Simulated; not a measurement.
# O2Gd2S, r2SCAN +U: a self-consistent calculation at fixed positions

Program: an electronic-structure code (development build), plane waves with its own PAW datasets. The cell is strained, with displaced atoms. It was generated, and needn't be a real material.

## Input

Lengths are in Å, energies in eV and positions fractional. Keys for the starting density, mixing and convergence are left out.

```yaml
crystal:
  lattice:
    - [1.973497, 3.419896, 0.040071]
    - [-1.867474, 3.358683, 0.007313]
    - [0.056686, 0.04734, 6.776373]
  atoms:
    - { symbol: O, position: [0.332646, 0.348105, 0.36842] }
    - { symbol: O, position: [0.69541, 0.642532, 0.62385] }
    - { symbol: Gd, position: [0.655683, 0.67658, 0.259171], spin: 7.0 }
    - { symbol: Gd, position: [0.314223, 0.334124, 0.733577], spin: -7.0 }
    - { symbol: S, position: [0.995016, 0.988071, 0.990353] }
kpoints:
  mp_grid: { grid: [5, 6, 3], shift: [0.0, 0.5, 0.0] }
magnetization:
  spin_polarized: true
scf:
  occupations: { method: gaussian, width: 0.2446 }
hamiltonian:
  pseudopotentials: { kind: paw }
  xc: r2scan
  hubbard:
    projectors: all-electron-ortho-atomic
    sites: [{ species: Gd, l: f, u_eff: 5.39 }]
    double_counting: amf
basis:
  ecutwfc: 500
```

## Result

- Free energy: -20755.7811 eV per cell, -4151.1562 eV per atom (its zero depends on the PAW datasets)
- Energy extrapolated to zero smearing: -20755.7811 eV per cell
- Valence electrons: 54
- k-points at the start of the run: 45
- Spin: collinear
- Total spin moment of the cell: about 0.0 μB

Electrons near each atom are the smooth valence density's integral over a sphere (radii in Å: O 0.95, Gd 1.40, S 1.32). The spheres may overlap, only waves up to 11 Å⁻¹ are summed, and the values aren't ionic charges. The spin moments are the program's own, from other spheres that don't overlap.

| Atom | Electrons | Spin moment, μB |
|---|---|---|
| O 1 | 5.70 | -0.01 |
| O 2 | 5.70 | 0.01 |
| Gd 3 | 15.65 | 0.98 |
| Gd 4 | 15.68 | -0.97 |
| S 5 | 5.53 | 0.00 |

Long-wave Fourier components of the smooth valence density, as its integral over the cell times exp(-iG·r), in electrons:

| h k l | d, Å | Re | Im |
|---|---|---|---|
| 0 0 1 | 6.775 | -5.38 | 0.08 |
| 1 1 0 | 3.388 | -13.9 | -0.12 |
| 0 0 2 | 3.388 | -19.6 | -0.65 |
| 1 0 0 | 3.386 | -11.7 | -0.55 |
| 0 1 0 | 3.296 | -13.4 | 0.42 |
| 1 0 1 | 3.055 | 18.6 | 2.72 |
| 1 1 1 | 3.047 | -4.87 | -1.24 |
| 1 1 -1 | 3.014 | 18.3 | 1.06 |
| 1 0 -1 | 3.003 | -5.99 | -2.32 |
| 0 1 -1 | 2.973 | -5.52 | 1.07 |
| 0 1 1 | 2.955 | 20.0 | 0.08 |
| 1 0 2 | 2.421 | 14.3 | 0.74 |
| 1 1 2 | 2.412 | 6.23 | 1.64 |
| 1 1 -2 | 2.379 | 15.0 | -0.67 |

A later search on this cell and these settings reached a state 9.4 meV per atom lower, so the state above isn't the ground state.
